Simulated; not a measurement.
# K2HgS2O6, a composed functional: a self-consistent calculation at fixed positions

Program: an electronic-structure code (development build), plane waves with its own PAW datasets. The cell is a known structure type with other elements put in, at an estimated volume. It was generated, and needn't be a real material.

## Input

Lengths are in Å, energies in eV and positions fractional. Keys for the starting density, mixing and convergence are left out.

```yaml
crystal:
  lattice:
    - [5.623767, 0.0, 0.0]
    - [-2.811884, 4.870325, 0.0]
    - [0.0, -3.24688, 6.23446]
  atoms:
    - { symbol: K, position: [0.80396, 0.60782, 0.41178] }
    - { symbol: K, position: [0.19604, 0.39218, 0.58822] }
    - { symbol: Hg, position: [0.0, 0.0, 0.0] }
    - { symbol: S, position: [0.624, 0.2479, 0.8719] }
    - { symbol: S, position: [0.376, 0.7521, 0.1281] }
    - { symbol: O, position: [0.74196, 0.01822, 0.76018] }
    - { symbol: O, position: [0.74196, 0.48392, 0.76018] }
    - { symbol: O, position: [0.27626, 0.01822, 0.76018] }
    - { symbol: O, position: [0.25804, 0.98178, 0.23982] }
    - { symbol: O, position: [0.72374, 0.98178, 0.23982] }
    - { symbol: O, position: [0.25804, 0.51608, 0.23982] }
kpoints:
  mp_grid: { grid: [4, 4, 3], shift: [0.0, 0.0, 0.0] }
magnetization:
  spin_polarized: false
scf:
  occupations: { method: gaussian, width: 0.0186 }
  lower_state_search: "off"
hamiltonian:
  pseudopotentials: { kind: paw }
  xc: { exchange: { pbe: 0.37, b88: 0.63 }, correlation: pbe }
basis:
  ecutwfc: 420
```

## Result

- Free energy: -22136.7923 eV per cell, -2012.4357 eV per atom (its zero depends on the PAW datasets)
- Energy extrapolated to zero smearing: -22136.7923 eV per cell
- Valence electrons: 86
- k-points at the start of the run: 26
- Spin: not polarised

Electrons near each atom are the smooth valence density's integral over a sphere (radii in Å: K 1.40, Hg 1.40, S 1.32, O 0.95). The spheres may overlap, only waves up to 11 Å⁻¹ are summed, and the values aren't ionic charges.

| Atom | Electrons |
|---|---|
| K 1 | 7.84 |
| K 2 | 7.84 |
| Hg 3 | 18.59 |
| S 4 | 6.68 |
| S 5 | 6.68 |
| O 6 | 5.70 |
| O 7 | 5.70 |
| O 8 | 5.70 |
| O 9 | 5.70 |
| O 10 | 5.70 |
| O 11 | 5.70 |

Long-wave Fourier components of the smooth valence density, as its integral over the cell times exp(-iG·r), in electrons:

| h k l | d, Å | Re | Im |
|---|---|---|---|
| 0 0 1 | 6.234 | 13.5 | 0.00 |
| 1 -1 0 | 4.713 | 12.1 | 0.00 |
| 0 1 -1 | 4.713 | 12.2 | 0.00 |
| 1 0 0 | 4.713 | 12.2 | 0.00 |
| 0 1 0 | 4.320 | 15.9 | 0.00 |
| 1 0 -1 | 4.320 | 15.9 | 0.00 |
| 1 -1 1 | 4.320 | 15.9 | 0.00 |
| 1 -1 -1 | 3.373 | 0.80 | 0.00 |
| 0 1 -2 | 3.373 | 0.79 | 0.00 |
| 1 0 1 | 3.373 | 0.79 | 0.00 |
| 0 0 2 | 3.117 | -9.51 | 0.00 |
| 0 1 1 | 2.967 | 28.9 | 0.00 |
| 1 0 -2 | 2.967 | 28.9 | 0.00 |
| 1 -1 2 | 2.967 | 28.9 | 0.00 |

This state isn't known to be the ground state.
